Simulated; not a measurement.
# Li2AsCu, a composed functional: a self-consistent calculation at fixed positions

Program: an electronic-structure code (development build), plane waves with its own PAW datasets. The cell is a known structure type with other elements put in, at an estimated volume. It was generated, and needn't be a real material.

## Input

Lengths are in Å, energies in eV and positions fractional. Keys for the starting density, mixing and convergence are left out.

```yaml
crystal:
  lattice:
    - [0.0, 3.051379, 3.051379]
    - [3.051379, 0.0, 3.051379]
    - [3.051379, 3.051379, 0.0]
  atoms:
    - { symbol: Li, position: [0.5, 0.5, 0.5] }
    - { symbol: As, position: [0.0, 0.0, 0.0] }
    - { symbol: Cu, position: [0.75, 0.75, 0.75] }
    - { symbol: Li, position: [0.25, 0.25, 0.25] }
kpoints:
  mp_grid: { grid: [3, 3, 3], shift: [0, 0, 0] }
magnetization:
  spin_polarized: false
scf:
  occupations: { method: methfessel_paxton, width: 0.0238 }
hamiltonian:
  pseudopotentials: { kind: paw }
  xc: { exchange: pbe, correlation: pbe, exx: { coeff: 0.347 } }
basis:
  ecutwfc: 420
```

## Result

The hybrid ran on the mesh above. Its free energy and density were then corrected to a 5×5×5 mesh, by adding the change that a PBE run showed between the two meshes.

- Free energy: -11893.6963 eV per cell, -2973.4241 eV per atom (its zero depends on the PAW datasets)
- Valence electrons: 40
- k-points at the start of the run: 4
- Spin: not polarised

Electrons near each atom are the smooth valence density's integral over a sphere (radii in Å: Li 1.40, As 1.40, Cu 1.40). The spheres may overlap, only waves up to 11 Å⁻¹ are summed, and the values aren't ionic charges.

| Atom | Electrons |
|---|---|
| Li 1 | 2.75 |
| As 2 | 14.17 |
| Cu 3 | 18.46 |
| Li 4 | 2.86 |

Long-wave Fourier components of the smooth valence density, as the integral over the cell of the density times exp(-iG·r), in electrons:

| h k l | d, Å | Re | Im |
|---|---|---|---|
| 0 1 0 | 3.523 | 9.14 | 13.6 |
| 1 0 0 | 3.523 | 9.14 | 13.6 |
| 0 0 1 | 3.523 | 9.14 | 13.6 |
| 1 1 1 | 3.523 | 9.14 | -13.6 |
| 0 1 1 | 3.051 | -4.58 | 0.00 |
| 1 0 1 | 3.051 | -4.58 | 0.00 |
| 1 1 0 | 3.051 | -4.58 | 0.00 |
| 0 1 -1 | 2.158 | 22.8 | 0.00 |
| 1 0 -1 | 2.158 | 22.8 | 0.00 |
| 1 1 2 | 2.158 | 22.8 | 0.00 |
| 1 2 1 | 2.158 | 22.8 | 0.00 |
| 1 -1 0 | 2.158 | 22.8 | 0.00 |
| 2 1 1 | 2.158 | 22.8 | 0.00 |
| 0 2 1 | 1.840 | 5.05 | -9.28 |

This state isn't known to be the ground state.
